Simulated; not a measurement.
# SbMo3, r2SCAN: a self-consistent calculation at fixed positions

Program: an electronic-structure code (development build), plane waves with its own PAW datasets. The cell is a known structure type with other elements put in, at an estimated volume. It was generated, and needn't be a real material.

## Input

Lengths are in Å, energies in eV and positions fractional. Keys for the starting density, mixing and convergence are left out.

```yaml
crystal:
  lattice:
    - [2.84594839, 0.0, 0.0]
    - [0.0, 4.56789853, 0.0]
    - [0.0, 0.0, 4.93310395]
  atoms:
    - { symbol: Sb, position: [0.0, 0.0, 0.97512] }
    - { symbol: Mo, position: [0.5, 0.0, 0.5] }
    - { symbol: Mo, position: [0.0, 0.5, 0.64808] }
    - { symbol: Mo, position: [0.5, 0.5, 0.16016] }
kpoints:
  mp_grid: { grid: [6, 4, 4], shift: [0.0, 0.5, 0.0] }
magnetization:
  spin_polarized: false
scf:
  occupations: { method: fermi_dirac }
  lower_state_search: "off"
hamiltonian:
  pseudopotentials: { kind: paw }
  xc: r2scan
basis:
  ecutwfc: 500
```

## Result

- Free energy: -21399.8178 eV per cell, -5349.9545 eV per atom (its zero depends on the PAW datasets)
- Energy extrapolated to zero smearing: -21399.7483 eV per cell
- Valence electrons: 57
- k-points at the start of the run: 24
- Spin: not polarised

Electrons near each atom are the smooth valence density's integral over a sphere (radii in Å: Sb 1.40, Mo 1.40). The spheres may overlap, only waves up to 11 Å⁻¹ are summed, and the values aren't ionic charges.

| Atom | Electrons |
|---|---|
| Sb 1 | 13.58 |
| Mo 2 | 12.92 |
| Mo 3 | 12.88 |
| Mo 4 | 12.84 |

Long-wave Fourier components of the smooth valence density, as its integral over the cell times exp(-iG·r), in electrons:

| h k l | d, Å | Re | Im |
|---|---|---|---|
| 0 0 1 | 4.933 | -0.02 | 1.40 |
| 0 1 0 | 4.568 | 0.86 | 0.00 |
| 0 1 1 | 3.352 | 1.48 | 1.89 |
| 0 1 -1 | 3.352 | 1.48 | -1.89 |
| 1 0 0 | 2.846 | 1.12 | 0.00 |
| 0 0 2 | 2.467 | 8.83 | -8.99 |
| 1 0 1 | 2.465 | 6.55 | 11.1 |
| 1 0 -1 | 2.465 | 6.55 | -11.1 |
| 1 1 0 | 2.416 | 1.41 | 0.00 |
| 1 -1 0 | 2.416 | 1.41 | 0.00 |
| 0 2 0 | 2.284 | 23.0 | 0.00 |
| 0 1 2 | 2.170 | 14.7 | 11.2 |
| 0 1 -2 | 2.170 | 14.7 | -11.2 |
| 1 1 1 | 2.169 | 17.0 | -7.15 |

This state isn't known to be the ground state.
